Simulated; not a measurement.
# BeSe, PBE: a self-consistent calculation at fixed positions

Program: an electronic-structure code (development build), plane waves with its own PAW datasets. The cell is strained, with displaced atoms. It was generated, and needn't be a real material.

## Input

Lengths are in Å, energies in eV and positions fractional. Keys for the starting density, mixing and convergence are left out.

```yaml
crystal:
  lattice:
    - [-0.020805, 2.49437, 2.529941]
    - [2.542613, -0.036229, 2.545365]
    - [2.524288, 2.491469, -0.017904]
  atoms:
    - { symbol: Be, position: [0.91969, 0.957075, 0.094309] }
    - { symbol: Se, position: [0.238461, 0.331137, 0.181629] }
kpoints:
  mp_grid: { grid: [6, 6, 6], shift: [0.0, 0.5, 0.0] }
magnetization:
  spin_polarized: false
scf:
  occupations: { method: fermi_dirac }
  lower_state_search: "off"
hamiltonian:
  pseudopotentials: { kind: paw }
  xc: pbe
basis:
  ecutwfc: 420
```

## Result

- Free energy: -5562.4631 eV per cell, -2781.2315 eV per atom (its zero depends on the PAW datasets)
- Energy extrapolated to zero smearing: -5562.4631 eV per cell
- Valence electrons: 18
- k-points at the start of the run: 108
- Spin: not polarised

Electrons near each atom are the smooth valence density's integral over a sphere (radii in Å: Be 1.31, Se 1.40). The spheres may overlap, only waves up to 11 Å⁻¹ are summed, and the values aren't ionic charges.

| Atom | Electrons |
|---|---|
| Be 1 | 2.52 |
| Se 2 | 15.40 |

Long-wave Fourier components of the smooth valence density, as its integral over the cell times exp(-iG·r), in electrons:

| h k l | d, Å | Re | Im |
|---|---|---|---|
| 0 1 0 | 2.953 | -4.81 | -9.34 |
| 1 0 0 | 2.929 | 1.24 | -10.5 |
| 0 0 1 | 2.924 | 4.90 | -10.1 |
| 1 1 1 | 2.897 | 0.58 | 10.8 |
| 1 1 0 | 2.546 | -8.56 | 4.37 |
| 0 1 1 | 2.544 | -9.37 | 0.69 |
| 1 0 1 | 2.511 | -8.11 | -4.67 |
| 1 -1 0 | 1.801 | 5.64 | 3.75 |
| 1 0 -1 | 1.801 | 6.54 | -2.38 |
| 0 1 -1 | 1.800 | 4.10 | -5.56 |
| 1 2 1 | 1.799 | 5.95 | -3.42 |
| 2 1 1 | 1.776 | 6.81 | 0.44 |
| 1 1 2 | 1.773 | 6.32 | 2.77 |
| 1 2 0 | 1.541 | 4.64 | 3.34 |

This state isn't known to be the ground state.
